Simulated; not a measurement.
# LiRh, PBE: a self-consistent calculation at fixed positions

Program: an electronic-structure code (development build), plane waves with its own PAW datasets. The system is an isolated atom, molecule or cluster in a periodic box.

## Input

Lengths are in Å, energies in eV and positions fractional. Keys for the starting density, mixing and convergence are left out.

```yaml
crystal:
  lattice:
    - [9.608101, 0.0, 0.0]
    - [0.0, 7.273092, 0.0]
    - [0.0, 0.0, 7.105537]
  atoms:
    - { symbol: Li, position: [0.313833, 0.421219, 0.734831] }
    - { symbol: Rh, position: [0.121305, 0.437776, 0.537545] }
kpoints:
  mp_grid: { grid: [1, 1, 1], shift: [0.0, 0.0, 0.0] }
magnetization:
  spin_polarized: false
scf:
  occupations: { method: fermi_dirac }
  lower_state_search: "off"
hamiltonian:
  pseudopotentials: { kind: paw }
  xc: pbe
basis:
  ecutwfc: 420
```

## Result

- Free energy: -6602.0433 eV per cell, -3301.0216 eV per atom (its zero depends on the PAW datasets)
- Energy extrapolated to zero smearing: -6601.8328 eV per cell
- Valence electrons: 20
- k-points at the start of the run: 1
- Spin: not polarised

Electrons near each atom are the smooth valence density's integral over a sphere (radii in Å: Li 1.40, Rh 1.40). The spheres may overlap, only waves up to 11 Å⁻¹ are summed, and the values aren't ionic charges.

| Atom | Electrons |
|---|---|
| Li 1 | 2.53 |
| Rh 2 | 15.82 |

Long-wave Fourier components of the smooth valence density, as its integral over the cell times exp(-iG·r), in electrons:

| h k l | d, Å | Re | Im |
|---|---|---|---|
| 1 0 0 | 9.608 | 10.9 | -13.7 |
| 0 1 0 | 7.273 | -16.7 | -7.13 |
| 0 0 1 | 7.106 | -15.6 | 6.07 |
| 1 1 0 | 5.799 | -14.2 | 7.76 |
| 1 -1 0 | 5.799 | -4.28 | 15.2 |
| 1 0 1 | 5.713 | -5.63 | 12.1 |
| 1 0 -1 | 5.713 | -14.9 | 8.58 |
| 0 1 1 | 5.083 | 15.5 | 0.40 |
| 0 1 -1 | 5.083 | 10.8 | 10.5 |
| 2 0 0 | 4.804 | -1.17 | -12.6 |
| 1 1 1 | 4.493 | 9.10 | -8.47 |
| 1 1 -1 | 4.493 | 15.7 | -1.87 |
| 1 -1 1 | 4.493 | 0.71 | -12.1 |
| 1 -1 -1 | 4.493 | 9.50 | -12.7 |

This state isn't known to be the ground state.
